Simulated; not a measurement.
# CoBr2, PBE: a self-consistent calculation at fixed positions

Program: an electronic-structure code (development build), plane waves with its own PAW datasets. The cell is strained, with displaced atoms. It was generated, and needn't be a real material.

## Input

Lengths are in Å, energies in eV and positions fractional. Keys for the starting density, mixing and convergence are left out.

```yaml
crystal:
  lattice:
    - [1.883952, 3.238066, -0.0129]
    - [-1.887278, 3.239986, -0.020341]
    - [0.012314, -0.031758, 6.188848]
  atoms:
    - { symbol: Co, position: [0.051937, 0.926241, 0.968822] }
    - { symbol: Br, position: [0.258838, 0.422498, 0.231876] }
    - { symbol: Br, position: [0.665999, 0.687128, 0.754005] }
kpoints:
  mp_grid: { grid: [6, 6, 3], shift: [0.5, 0.0, 0.5] }
magnetization:
  spin_polarized: false
scf:
  occupations: { method: fermi_dirac }
  lower_state_search: "off"
hamiltonian:
  pseudopotentials: { kind: paw }
  xc: pbe
basis:
  ecutwfc: 420
```

## Result

- Free energy: -10692.4963 eV per cell, -3564.1654 eV per atom (its zero depends on the PAW datasets)
- Energy extrapolated to zero smearing: -10692.4073 eV per cell
- Valence electrons: 31
- k-points at the start of the run: 54
- Spin: not polarised

Electrons near each atom are the smooth valence density's integral over a sphere (radii in Å: Co 1.39, Br 1.40). The spheres may overlap, only waves up to 11 Å⁻¹ are summed, and the values aren't ionic charges.

| Atom | Electrons |
|---|---|
| Co 1 | 16.39 |
| Br 2 | 6.04 |
| Br 3 | 6.08 |

Long-wave Fourier components of the smooth valence density, as the integral over the cell of the density times exp(-iG·r), in electrons:

| h k l | d, Å | Re | Im |
|---|---|---|---|
| 0 0 1 | 6.189 | 16.1 | 3.02 |
| 0 1 0 | 3.260 | 7.48 | 7.34 |
| 1 0 0 | 3.258 | 10.5 | -4.62 |
| 1 1 0 | 3.239 | 9.59 | 2.16 |
| 0 0 2 | 3.094 | 5.88 | 4.37 |
| 0 1 -1 | 2.895 | 15.2 | 1.89 |
| 1 0 -1 | 2.885 | 15.4 | -5.25 |
| 1 1 -1 | 2.882 | 7.65 | 0.02 |
| 1 0 1 | 2.881 | 7.30 | -3.07 |
| 0 1 1 | 2.874 | 5.74 | 8.81 |
| 1 1 1 | 2.858 | 15.7 | 3.76 |
| 0 1 -2 | 2.254 | 12.4 | -0.04 |
| 1 1 -2 | 2.249 | 11.2 | -2.87 |
| 1 0 -2 | 2.245 | 9.00 | -6.82 |

This state isn't known to be the ground state. Spin polarisation was switched off, and a magnetic state may lie much lower.
